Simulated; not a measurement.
# Fe2Ge8Hf4, a composed functional: a self-consistent calculation at fixed positions

Program: an electronic-structure code (development build), plane waves with its own PAW datasets. The cell is a known structure type with other elements put in, at an estimated volume. It was generated, and needn't be a real material.

## Input

Lengths are in Å, energies in eV and positions fractional. Keys for the starting density, mixing and convergence are left out.

```yaml
crystal:
  lattice:
    - [3.765602, 0.0, 0.0]
    - [1.882801, -16.503318, 0.0]
    - [0.0, 0.0, -3.756584]
  atoms:
    - { symbol: Fe, position: [0.75, 0.5, 0.75], spin: 4.0 }
    - { symbol: Fe, position: [0.25, 0.5, 0.25], spin: 4.0 }
    - { symbol: Ge, position: [0.475, 0.05, 0.75] }
    - { symbol: Ge, position: [0.525, 0.95, 0.25] }
    - { symbol: Ge, position: [0.204, 0.592, 0.75] }
    - { symbol: Ge, position: [0.796, 0.408, 0.25] }
    - { symbol: Ge, position: [0.885, 0.23, 0.75] }
    - { symbol: Ge, position: [0.115, 0.77, 0.25] }
    - { symbol: Ge, position: [0.615, 0.77, 0.75] }
    - { symbol: Ge, position: [0.385, 0.23, 0.25] }
    - { symbol: Hf, position: [0.325, 0.35, 0.75] }
    - { symbol: Hf, position: [0.675, 0.65, 0.25] }
    - { symbol: Hf, position: [0.05, 0.9, 0.75] }
    - { symbol: Hf, position: [0.95, 0.1, 0.25] }
kpoints:
  mp_grid: { grid: [5, 1, 5], shift: [0.5, 0.5, 0.0] }
magnetization:
  spin_polarized: true
scf:
  occupations: { method: fermi_dirac }
hamiltonian:
  pseudopotentials: { kind: paw }
  xc: { exchange: r2scan, correlation: pbe }
basis:
  ecutwfc: 500
```

## Result

- Free energy: -106319.1055 eV per cell, -7594.2218 eV per atom (its zero depends on the PAW datasets)
- Energy extrapolated to zero smearing: -106319.0318 eV per cell
- Valence electrons: 248
- k-points at the start of the run: 9
- Spin: collinear

Electrons near each atom are the smooth valence density's integral over a sphere (radii in Å: Fe 1.40, Ge 1.40, Hf 1.40). The spheres may overlap, only waves up to 11 Å⁻¹ are summed, and the values aren't ionic charges. The spin moments are the program's own, from other spheres that don't overlap.

| Atom | Electrons | Spin moment, μB |
|---|---|---|
| Fe 1 | 15.81 | 2.78 |
| Fe 2 | 15.81 | 2.78 |
| Ge 3 | 13.26 | 0.00 |
| Ge 4 | 13.26 | 0.00 |
| Ge 5 | 13.43 | -0.04 |
| Ge 6 | 13.43 | -0.04 |
| Ge 7 | 13.21 | -0.01 |
| Ge 8 | 13.21 | -0.01 |
| Ge 9 | 13.20 | 0.01 |
| Ge 10 | 13.20 | 0.01 |
| Hf 11 | 24.03 | 0.02 |
| Hf 12 | 24.03 | 0.02 |
| Hf 13 | 23.96 | 0.00 |
| Hf 14 | 23.96 | 0.00 |

Long-wave Fourier components of the smooth valence density, as its integral over the cell times exp(-iG·r), in electrons:

| h k l | d, Å | Re | Im |
|---|---|---|---|
| 0 1 0 | 16.503 | -10.2 | 0.00 |
| 0 2 0 | 8.252 | 11.2 | 0.00 |
| 0 3 0 | 5.501 | 0.78 | 0.00 |
| 0 4 0 | 4.126 | -9.09 | 0.00 |
| 1 0 0 | 3.741 | 4.38 | 0.00 |
| 1 1 0 | 3.741 | 4.37 | 0.00 |
| 0 1 1 | 3.663 | 3.59 | 0.00 |
| 0 1 -1 | 3.663 | -3.59 | 0.00 |
| 1 2 0 | 3.563 | 25.5 | 0.00 |
| 1 -1 0 | 3.563 | 25.5 | 0.00 |
| 0 2 1 | 3.419 | -40.2 | 0.00 |
| 0 2 -1 | 3.419 | 40.2 | 0.00 |
| 0 5 0 | 3.301 | -17.3 | 0.00 |
| 1 3 0 | 3.271 | -20.1 | 0.00 |

This state isn't known to be the ground state.
